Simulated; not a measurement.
# O6Sr2CuTe, r2SCAN: a self-consistent calculation at fixed positions

Program: an electronic-structure code (development build), plane waves with its own PAW datasets. The cell matches entry 1521260 of the Crystallography Open Database, at 1.038 times its volume per atom.

## Input

Lengths are in Å, energies in eV and positions fractional. Keys for the starting density, mixing and convergence are left out.

```yaml
crystal:
  lattice:
    - [-2.74968528, 2.74968528, 4.28664939]
    - [2.74968528, -2.74968528, 4.28664939]
    - [2.74968528, 2.74968528, -4.28664939]
  atoms:
    - { symbol: O, position: [0.206, 0.297, 0.503] }
    - { symbol: O, position: [0.297, 0.794, 0.091] }
    - { symbol: O, position: [0.794, 0.703, 0.497] }
    - { symbol: O, position: [0.703, 0.206, 0.909] }
    - { symbol: O, position: [0.28, 0.28, 0.0] }
    - { symbol: O, position: [0.72, 0.72, 0.0] }
    - { symbol: Sr, position: [0.75, 0.25, 0.5] }
    - { symbol: Sr, position: [0.25, 0.75, 0.5] }
    - { symbol: Cu, position: [0.0, 0.0, 0.0], spin: 1.0 }
    - { symbol: Te, position: [0.5, 0.5, 0.0] }
kpoints:
  mp_grid: { grid: [4, 4, 5], shift: [0.5, 0.5, 0.0] }
magnetization:
  spin_polarized: true
scf:
  occupations: { method: fermi_dirac }
hamiltonian:
  pseudopotentials: { kind: paw }
  xc: r2scan
basis:
  ecutwfc: 500
```

## Result

- Free energy: -24152.3598 eV per cell, -2415.2360 eV per atom (its zero depends on the PAW datasets)
- Energy extrapolated to zero smearing: -24152.3589 eV per cell
- Valence electrons: 91
- k-points at the start of the run: 40
- Spin: collinear
- Total spin moment of the cell: about 1.0 μB

Electrons near each atom are the smooth valence density's integral over a sphere (radii in Å: O 0.95, Sr 1.40, Cu 1.40, Te 1.40). The spheres may overlap, only waves up to 11 Å⁻¹ are summed, and the values aren't ionic charges. The spin moments are the program's own, from other spheres that don't overlap.

| Atom | Electrons | Spin moment, μB |
|---|---|---|
| O 1 | 5.76 | 0.06 |
| O 2 | 5.76 | 0.06 |
| O 3 | 5.76 | 0.06 |
| O 4 | 5.76 | 0.06 |
| O 5 | 5.78 | 0.02 |
| O 6 | 5.78 | 0.02 |
| Sr 7 | 8.02 | 0.00 |
| Sr 8 | 8.02 | 0.00 |
| Cu 9 | 18.70 | 0.69 |
| Te 10 | 15.29 | 0.01 |

Long-wave Fourier components of the smooth valence density, as its integral over the cell times exp(-iG·r), in electrons:

| h k l | d, Å | Re | Im |
|---|---|---|---|
| 0 1 0 | 4.629 | 2.33 | 0.00 |
| 0 1 -1 | 4.629 | 2.33 | 0.00 |
| 1 0 0 | 4.629 | 2.33 | 0.00 |
| 1 0 -1 | 4.629 | 2.33 | 0.00 |
| 1 1 -1 | 4.287 | 26.3 | 0.00 |
| 0 0 1 | 3.889 | 23.4 | 0.00 |
| 1 -1 0 | 3.889 | 23.4 | 0.00 |
| 0 2 -1 | 2.880 | 22.0 | 0.00 |
| 1 1 0 | 2.880 | 22.0 | 0.00 |
| 1 1 -2 | 2.880 | 22.0 | 0.00 |
| 2 0 -1 | 2.880 | 22.0 | 0.00 |
| 1 -1 1 | 2.750 | 24.9 | 0.00 |
| 1 -1 -1 | 2.750 | 24.9 | 0.00 |
| 1 2 -2 | 2.536 | 9.57 | 0.00 |

This state isn't known to be the ground state.
